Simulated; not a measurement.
# Nd2P2, r2SCAN: a self-consistent calculation at fixed positions

Program: an electronic-structure code (development build), plane waves with its own PAW datasets. The cell is a known structure type with other elements put in, at an estimated volume. It was generated, and needn't be a real material.

## Input

Lengths are in Å, energies in eV and positions fractional. Keys for the starting density, mixing and convergence are left out.

```yaml
crystal:
  lattice:
    - [5.89819641, 2.94909821, 2.94909821]
    - [2.94909821, 5.89819641, 2.94909821]
    - [2.94909821, 2.94909821, 5.89819641]
  atoms:
    - { symbol: Nd, position: [0.0, 0.0, 0.0], spin: 3.0 }
    - { symbol: Nd, position: [0.5, 0.5, 0.5], spin: -3.0 }
    - { symbol: P, position: [0.25, 0.25, 0.25] }
    - { symbol: P, position: [0.75, 0.75, 0.75] }
kpoints:
  mp_grid: { grid: [5, 5, 5], shift: [0.0, 0.0, 0.0] }
magnetization:
  spin_polarized: true
scf:
  occupations: { method: fermi_dirac }
hamiltonian:
  pseudopotentials: { kind: paw }
  xc: r2scan
basis:
  ecutwfc: 500
```

## Result

- Free energy: -16215.9930 eV per cell, -4053.9983 eV per atom (its zero depends on the PAW datasets)
- Energy extrapolated to zero smearing: -16215.9876 eV per cell
- Valence electrons: 38
- k-points at the start of the run: 63 (the crystal's symmetry wasn't imposed)
- Spin: collinear
- Total spin moment of the cell: about 0.0 μB

Electrons near each atom are the smooth valence density's integral over a sphere (radii in Å: Nd 1.40, P 1.39). The spheres may overlap, only waves up to 11 Å⁻¹ are summed, and the values aren't ionic charges. The spin moments are the program's own, from other spheres that don't overlap.

| Atom | Electrons | Spin moment, μB |
|---|---|---|
| Nd 1 | 11.45 | 3.08 |
| Nd 2 | 11.45 | -3.08 |
| P 3 | 4.59 | 0.00 |
| P 4 | 4.59 | 0.00 |

Long-wave Fourier components of the smooth valence density, as its integral over the cell times exp(-iG·r), in electrons:

| h k l | d, Å | Re | Im |
|---|---|---|---|
| 2 2 2 | 3.405 | 10.3 | 0.00 |
| 0 1 1 | 3.405 | 10.3 | 0.00 |
| 1 0 1 | 3.405 | 10.3 | 0.00 |
| 1 1 0 | 3.405 | 10.3 | 0.00 |
| 1 2 1 | 2.949 | 16.4 | 0.00 |
| 1 1 2 | 2.949 | 16.4 | 0.00 |
| 2 1 1 | 2.949 | 16.4 | 0.00 |
| 2 3 3 | 2.085 | 7.79 | 0.00 |
| 3 3 2 | 2.085 | 7.79 | 0.00 |
| 3 2 3 | 2.085 | 7.79 | 0.00 |
| 1 0 -1 | 2.085 | 7.79 | 0.00 |
| 1 -1 0 | 2.085 | 7.79 | 0.00 |
| 0 1 -1 | 2.085 | 7.79 | 0.00 |
| 3 4 3 | 1.778 | 4.61 | 0.00 |

This state isn't known to be the ground state. An open f shell has many self-consistent states, and a run often ends in a higher one.
